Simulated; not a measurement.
# Ni2Fe4Ba8, a composed functional: a self-consistent calculation at fixed positions

Program: an electronic-structure code (development build), plane waves with its own PAW datasets. The cell is a known structure type with other elements put in, at an estimated volume. It was generated, and needn't be a real material.

## Input

Lengths are in Å, energies in eV and positions fractional. Keys for the starting density, mixing and convergence are left out.

```yaml
crystal:
  lattice:
    - [0.0, 5.913601, 5.913601]
    - [5.913601, 0.0, 5.913601]
    - [5.913601, 5.913601, 0.0]
  atoms:
    - { symbol: Ni, position: [0.0, 0.0, 0.0] }
    - { symbol: Ni, position: [0.25, 0.25, 0.25] }
    - { symbol: Fe, position: [0.625, 0.625, 0.625] }
    - { symbol: Fe, position: [0.125, 0.625, 0.625] }
    - { symbol: Fe, position: [0.625, 0.625, 0.125] }
    - { symbol: Fe, position: [0.625, 0.125, 0.625] }
    - { symbol: Ba, position: [0.375, 0.375, 0.375] }
    - { symbol: Ba, position: [0.375, 0.875, 0.875] }
    - { symbol: Ba, position: [0.375, 0.375, 0.875] }
    - { symbol: Ba, position: [0.875, 0.375, 0.875] }
    - { symbol: Ba, position: [0.875, 0.375, 0.375] }
    - { symbol: Ba, position: [0.875, 0.875, 0.875] }
    - { symbol: Ba, position: [0.375, 0.875, 0.375] }
    - { symbol: Ba, position: [0.875, 0.875, 0.375] }
kpoints:
  mp_grid: { grid: [3, 3, 3], shift: [0.0, 0.0, 0.0] }
magnetization:
  spin_polarized: false
scf:
  occupations: { method: methfessel_paxton, width: 0.0402 }
  lower_state_search: "off"
hamiltonian:
  pseudopotentials: { kind: paw }
  xc: { exchange: r2scan, correlation: pbe }
basis:
  ecutwfc: 500
```

## Result

- Free energy: -77320.4052 eV per cell, -5522.8861 eV per atom (its zero depends on the PAW datasets)
- Energy extrapolated to zero smearing: -77320.4032 eV per cell
- Valence electrons: 180
- k-points at the start of the run: 4
- Spin: not polarised

Electrons near each atom are the smooth valence density's integral over a sphere (radii in Å: Ni 1.38, Fe 1.40, Ba 1.40). The spheres may overlap, only waves up to 11 Å⁻¹ are summed, and the values aren't ionic charges.

| Atom | Electrons |
|---|---|
| Ni 1 | 17.86 |
| Ni 2 | 17.86 |
| Fe 3 | 15.54 |
| Fe 4 | 15.54 |
| Fe 5 | 15.54 |
| Fe 6 | 15.54 |
| Ba 7 | 7.56 |
| Ba 8 | 7.56 |
| Ba 9 | 7.56 |
| Ba 10 | 7.56 |
| Ba 11 | 7.56 |
| Ba 12 | 7.56 |
| Ba 13 | 7.56 |
| Ba 14 | 7.56 |

Long-wave Fourier components of the smooth valence density, as its integral over the cell times exp(-iG·r), in electrons:

| h k l | d, Å | Re | Im |
|---|---|---|---|
| 0 0 1 | 6.828 | -4.25 | 4.25 |
| 0 1 0 | 6.828 | -4.25 | 4.25 |
| 1 0 0 | 6.828 | -4.25 | 4.25 |
| 1 1 1 | 6.828 | -4.25 | -4.25 |
| 0 1 -1 | 4.181 | 31.3 | 0.00 |
| 1 0 -1 | 4.181 | 31.3 | 0.00 |
| 1 1 2 | 4.181 | 31.3 | 0.00 |
| 1 2 1 | 4.181 | 31.3 | 0.00 |
| 1 -1 0 | 4.181 | 31.3 | 0.00 |
| 2 1 1 | 4.181 | 31.3 | 0.00 |
| 0 1 2 | 3.566 | 32.7 | 32.7 |
| 0 2 1 | 3.566 | 32.7 | 32.7 |
| 1 0 2 | 3.566 | 32.7 | 32.7 |
| 1 1 -1 | 3.566 | 32.7 | -32.7 |

This state isn't known to be the ground state.
